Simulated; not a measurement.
# ReO6YSr2, PBE +U: a self-consistent calculation at fixed positions

Program: an electronic-structure code (development build), plane waves with its own PAW datasets. The cell matches entry 1534232 of the Crystallography Open Database, at 1.010 times its volume per atom.

## Input

Lengths are in Å, energies in eV and positions fractional. Keys for the starting density, mixing and convergence are left out.

```yaml
crystal:
  lattice:
    - [0.0, 4.11273, 4.11273]
    - [4.11273, 0.0, 4.11273]
    - [4.11273, 4.11273, 0.0]
  atoms:
    - { symbol: Re, position: [0.0, 0.0, 0.0], spin: 2.0 }
    - { symbol: O, position: [0.75, 0.25, 0.25] }
    - { symbol: O, position: [0.25, 0.75, 0.25] }
    - { symbol: O, position: [0.25, 0.75, 0.75] }
    - { symbol: O, position: [0.75, 0.25, 0.75] }
    - { symbol: O, position: [0.25, 0.25, 0.75] }
    - { symbol: O, position: [0.75, 0.75, 0.25] }
    - { symbol: "Y", position: [0.5, 0.5, 0.5] }
    - { symbol: Sr, position: [0.25, 0.25, 0.25] }
    - { symbol: Sr, position: [0.75, 0.75, 0.75] }
kpoints:
  mp_grid: { grid: [4, 4, 4], shift: [0.0, 0.0, 0.0] }
magnetization:
  spin_polarized: true
scf:
  occupations: { method: fermi_dirac }
  lower_state_search: "off"
hamiltonian:
  pseudopotentials: { kind: paw }
  xc: pbe
  hubbard:
    projectors: all-electron-ortho-atomic
    sites: [{ l: d, u: 1.39, j: 0.78, site: 0 }]
    double_counting: amf
basis:
  ecutwfc: 420
```

## Result

- Free energy: -25219.5382 eV per cell, -2521.9538 eV per atom (its zero depends on the PAW datasets)
- Energy extrapolated to zero smearing: -25219.4891 eV per cell
- Valence electrons: 82
- k-points at the start of the run: 8
- Spin: collinear
- Total spin moment of the cell: about 2.0 μB

Electrons near each atom are the smooth valence density's integral over a sphere (radii in Å: Re 1.40, O 0.95, Y 1.40, Sr 1.40). The spheres may overlap, only waves up to 11 Å⁻¹ are summed, and the values aren't ionic charges. The spin moments are the program's own, from other spheres that don't overlap.

| Atom | Electrons | Spin moment, μB |
|---|---|---|
| Re 1 | 13.77 | 0.99 |
| O 2 | 5.72 | 0.04 |
| O 3 | 5.72 | 0.04 |
| O 4 | 5.72 | 0.04 |
| O 5 | 5.72 | 0.04 |
| O 6 | 5.72 | 0.04 |
| O 7 | 5.72 | 0.04 |
| Y 8 | 9.92 | 0.01 |
| Sr 9 | 7.97 | 0.01 |
| Sr 10 | 7.97 | 0.01 |

Eigenvalues of the Hubbard occupation matrices (spin up; spin down):

- Re 1 5d: 0.41 0.41 0.81 0.81 0.81; 0.28 0.28 0.28 0.41 0.41

Long-wave Fourier components of the smooth valence density, as its integral over the cell times exp(-iG·r), in electrons:

| h k l | d, Å | Re | Im |
|---|---|---|---|
| 0 0 1 | 4.749 | 3.40 | 0.00 |
| 0 1 0 | 4.749 | 3.40 | 0.00 |
| 1 0 0 | 4.749 | 3.40 | 0.00 |
| 1 1 1 | 4.749 | 3.40 | 0.00 |
| 0 1 1 | 4.113 | 15.6 | 0.00 |
| 1 0 1 | 4.113 | 15.6 | 0.00 |
| 1 1 0 | 4.113 | 15.6 | 0.00 |
| 0 1 -1 | 2.908 | 13.0 | 0.00 |
| 1 0 -1 | 2.908 | 13.0 | 0.00 |
| 1 1 2 | 2.908 | 13.0 | 0.00 |
| 1 2 1 | 2.908 | 13.0 | 0.00 |
| 1 -1 0 | 2.908 | 13.0 | 0.00 |
| 2 1 1 | 2.908 | 13.0 | 0.00 |
| 0 1 2 | 2.480 | 2.21 | 0.00 |

This state isn't known to be the ground state.
